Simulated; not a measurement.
# Be8TlPdHg2, r2SCAN: a self-consistent calculation at fixed positions

Program: an electronic-structure code (development build), plane waves with its own PAW datasets. The cell is a crystal's, with a point defect. It was generated, and needn't be a real material.

## Input

Lengths are in Å, energies in eV and positions fractional. Keys for the starting density, mixing and convergence are left out.

```yaml
crystal:
  lattice:
    - [4.836454, 2.82943, -0.042592]
    - [4.821736, -2.804584, -0.041354]
    - [2.811553, 0.008752, -7.660582]
  atoms:
    - { symbol: Be, position: [0.866855, 0.935938, 0.729088] }
    - { symbol: Be, position: [0.069438, 0.095144, 0.328381] }
    - { symbol: Tl, position: [0.415825, 0.384726, 0.839874] }
    - { symbol: Pd, position: [0.004038, 0.995903, 0.007681] }
    - { symbol: Be, position: [0.326105, 0.35432, 0.486076] }
    - { symbol: Be, position: [0.610015, 0.685338, 0.487122] }
    - { symbol: Hg, position: [0.098727, 0.096142, 0.591326] }
    - { symbol: Hg, position: [0.882451, 0.840147, 0.400893] }
    - { symbol: Be, position: [0.859319, 0.401123, 0.879911] }
    - { symbol: Be, position: [0.612342, 0.162291, 0.083194] }
    - { symbol: Be, position: [0.104214, 0.650042, 0.156701] }
    - { symbol: Be, position: [0.363549, 0.88337, 0.865183] }
kpoints:
  mp_grid: { grid: [4, 4, 3], shift: [0.5, 0.5, 0.5] }
magnetization:
  spin_polarized: false
scf:
  occupations: { method: fermi_dirac, width: 0.0696 }
  lower_state_search: "off"
hamiltonian:
  pseudopotentials: { kind: paw }
  xc: r2scan
basis:
  ecutwfc: 500
```

## Result

- Free energy: -46829.6392 eV per cell, -3902.4699 eV per atom (its zero depends on the PAW datasets)
- Energy extrapolated to zero smearing: -46829.6103 eV per cell
- Valence electrons: 87
- k-points at the start of the run: 24
- Spin: not polarised

Electrons near each atom are the smooth valence density's integral over a sphere (radii in Å: Be 1.31, Tl 1.40, Pd 1.40, Hg 1.40). The spheres may overlap, only waves up to 11 Å⁻¹ are summed, and the values aren't ionic charges.

| Atom | Electrons |
|---|---|
| Be 1 | 2.64 |
| Be 2 | 2.13 |
| Tl 3 | 11.44 |
| Pd 4 | 18.05 |
| Be 5 | 1.52 |
| Be 6 | 2.03 |
| Hg 7 | 19.11 |
| Hg 8 | 19.08 |
| Be 9 | 1.86 |
| Be 10 | 2.41 |
| Be 11 | 2.54 |
| Be 12 | 2.26 |

Long-wave Fourier components of the smooth valence density, as its integral over the cell times exp(-iG·r), in electrons:

| h k l | d, Å | Re | Im |
|---|---|---|---|
| 0 0 1 | 7.636 | -7.10 | 8.33 |
| 1 0 0 | 4.791 | 32.4 | -3.66 |
| 0 1 0 | 4.771 | 30.6 | -1.56 |
| 1 1 1 | 4.679 | 25.8 | 11.4 |
| 1 1 0 | 4.519 | 20.7 | 9.86 |
| 1 0 1 | 4.451 | 4.22 | -11.1 |
| 0 1 1 | 4.433 | 10.7 | -10.5 |
| 0 0 2 | 3.818 | 21.2 | 7.94 |
| 1 0 -1 | 3.754 | -21.7 | 4.03 |
| 0 1 -1 | 3.745 | -21.8 | -2.27 |
| 1 1 2 | 3.611 | -16.7 | -10.4 |
| 1 1 -1 | 3.399 | 3.23 | -1.15 |
| 1 0 2 | 3.303 | 9.30 | -6.54 |
| 0 1 2 | 3.295 | 7.77 | -7.00 |

This state isn't known to be the ground state.
